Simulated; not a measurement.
# Ga2ZrAl2, PBE: a self-consistent calculation at fixed positions

Program: an electronic-structure code (development build), plane waves with its own PAW datasets. The cell is a known structure type with other elements put in, then strained and with its atoms displaced. It was generated, and needn't be a real material.

## Input

Lengths are in Å, energies in eV and positions fractional. Keys for the starting density, mixing and convergence are left out.

```yaml
crystal:
  lattice:
    - [-0.00203, 4.201828, 0.010749]
    - [4.182861, -0.00203, -0.007076]
    - [2.099525, 2.086061, -5.418613]
  atoms:
    - { symbol: Ga, position: [0.376697, 0.398947, 0.232725] }
    - { symbol: Ga, position: [0.603165, 0.598033, 0.777612] }
    - { symbol: Zr, position: [0.985804, 0.994003, 0.009822] }
    - { symbol: Al, position: [0.720342, 0.215632, 0.464246] }
    - { symbol: Al, position: [0.235176, 0.75023, 0.526734] }
kpoints:
  mp_grid: { grid: [5, 5, 4], shift: [0.5, 0.5, 0.5] }
magnetization:
  spin_polarized: false
scf:
  occupations: { method: cold, width: 0.0268 }
  lower_state_search: "off"
hamiltonian:
  pseudopotentials: { kind: paw }
  xc: pbe
basis:
  ecutwfc: 420
```

## Result

- Free energy: -12824.8566 eV per cell, -2564.9713 eV per atom (its zero depends on the PAW datasets)
- Energy extrapolated to zero smearing: -12824.8566 eV per cell
- Valence electrons: 44
- k-points at the start of the run: 50
- Spin: not polarised

Electrons near each atom are the smooth valence density's integral over a sphere (radii in Å: Ga 1.40, Zr 1.40, Al 1.40). The spheres may overlap, only waves up to 11 Å⁻¹ are summed, and the values aren't ionic charges.

| Atom | Electrons |
|---|---|
| Ga 1 | 12.37 |
| Ga 2 | 12.30 |
| Zr 3 | 9.80 |
| Al 4 | 2.22 |
| Al 5 | 2.21 |

Long-wave Fourier components of the smooth valence density, as its integral over the cell times exp(-iG·r), in electrons:

| h k l | d, Å | Re | Im |
|---|---|---|---|
| 0 0 1 | 5.420 | 8.89 | -0.79 |
| 1 0 0 | 3.925 | -8.18 | -0.32 |
| 1 0 1 | 3.911 | -7.39 | -0.18 |
| 0 1 1 | 3.907 | -7.45 | 0.03 |
| 0 1 0 | 3.898 | -8.90 | 0.15 |
| 1 -1 0 | 2.966 | 22.8 | 1.24 |
| 1 1 1 | 2.963 | 23.0 | 0.82 |
| 1 0 -1 | 2.747 | 14.4 | 1.67 |
| 0 1 2 | 2.739 | 16.2 | -0.98 |
| 1 0 2 | 2.733 | 14.3 | -0.29 |
| 0 1 -1 | 2.730 | 13.2 | 0.85 |
| 0 0 2 | 2.710 | -11.0 | 0.49 |
| 1 -1 -1 | 2.608 | 6.10 | 0.64 |
| 1 1 0 | 2.601 | 8.98 | 1.02 |

This state isn't known to be the ground state.
